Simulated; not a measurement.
# O8Se2Au2, a composed functional: a self-consistent calculation at fixed positions

Program: an electronic-structure code (development build), plane waves with its own PAW datasets. The cell is a known structure type with other elements put in, then strained and with its atoms displaced. It was generated, and needn't be a real material.

## Input

Lengths are in Å, energies in eV and positions fractional. Keys for the starting density, mixing and convergence are left out.

```yaml
crystal:
  lattice:
    - [2.850287, 4.287325, -0.005433]
    - [2.851846, -4.288366, -0.000215]
    - [0.006635, 0.004094, -6.727403]
  atoms:
    - { symbol: O, position: [0.717574, 0.781271, 0.753022] }
    - { symbol: O, position: [0.281136, 0.214857, 0.247491] }
    - { symbol: O, position: [0.780591, 0.703483, 0.245707] }
    - { symbol: O, position: [0.234536, 0.286267, 0.753917] }
    - { symbol: O, position: [0.251557, 0.771565, 0.972791] }
    - { symbol: O, position: [0.765602, 0.248231, 0.478162] }
    - { symbol: O, position: [0.764045, 0.233358, 0.015652] }
    - { symbol: O, position: [0.234348, 0.759891, 0.517564] }
    - { symbol: Se, position: [0.356205, 0.654586, 0.746496] }
    - { symbol: Se, position: [0.646634, 0.360013, 0.249074] }
    - { symbol: Au, position: [0.998641, 0.002101, 0.997001] }
    - { symbol: Au, position: [0.01103, 0.000169, 0.502712] }
kpoints:
  mp_grid: { grid: [4, 4, 3], shift: [0.5, 0.5, 0.5] }
magnetization:
  spin_polarized: false
scf:
  occupations: { method: fermi_dirac }
  lower_state_search: "off"
hamiltonian:
  pseudopotentials: { kind: paw }
  xc: { exchange: r2scan, correlation: pbesol }
basis:
  ecutwfc: 500
```

## Result

- Free energy: -41862.0471 eV per cell, -3488.5039 eV per atom (its zero depends on the PAW datasets)
- Energy extrapolated to zero smearing: -41861.9902 eV per cell
- Valence electrons: 118
- k-points at the start of the run: 24
- Spin: not polarised

Electrons near each atom are the smooth valence density's integral over a sphere (radii in Å: O 0.95, Se 1.40, Au 1.40). The spheres may overlap, only waves up to 11 Å⁻¹ are summed, and the values aren't ionic charges.

| Atom | Electrons |
|---|---|
| O 1 | 5.74 |
| O 2 | 5.72 |
| O 3 | 5.83 |
| O 4 | 5.70 |
| O 5 | 5.65 |
| O 6 | 5.61 |
| O 7 | 5.62 |
| O 8 | 5.66 |
| Se 9 | 16.58 |
| Se 10 | 16.75 |
| Au 11 | 17.93 |
| Au 12 | 17.89 |

Long-wave Fourier components of the smooth valence density, as its integral over the cell times exp(-iG·r), in electrons:

| h k l | d, Å | Re | Im |
|---|---|---|---|
| 0 0 1 | 6.727 | 0.23 | 0.87 |
| 0 1 0 | 4.749 | 16.0 | 0.36 |
| 1 0 0 | 4.747 | 15.4 | -0.86 |
| 1 -1 0 | 4.288 | 20.9 | -1.68 |
| 1 0 1 | 3.883 | 21.2 | 1.15 |
| 0 1 1 | 3.881 | -20.9 | 1.17 |
| 0 1 -1 | 3.878 | 22.6 | -2.14 |
| 1 0 -1 | 3.875 | -22.1 | 1.66 |
| 1 -1 1 | 3.618 | -29.2 | 1.24 |
| 1 -1 -1 | 3.614 | 30.2 | 1.67 |
| 0 0 2 | 3.364 | 2.46 | 0.34 |
| 1 1 0 | 2.851 | 42.1 | -2.70 |
| 1 0 2 | 2.748 | 35.4 | -0.35 |
| 0 1 2 | 2.746 | 35.5 | -0.32 |

This state isn't known to be the ground state.
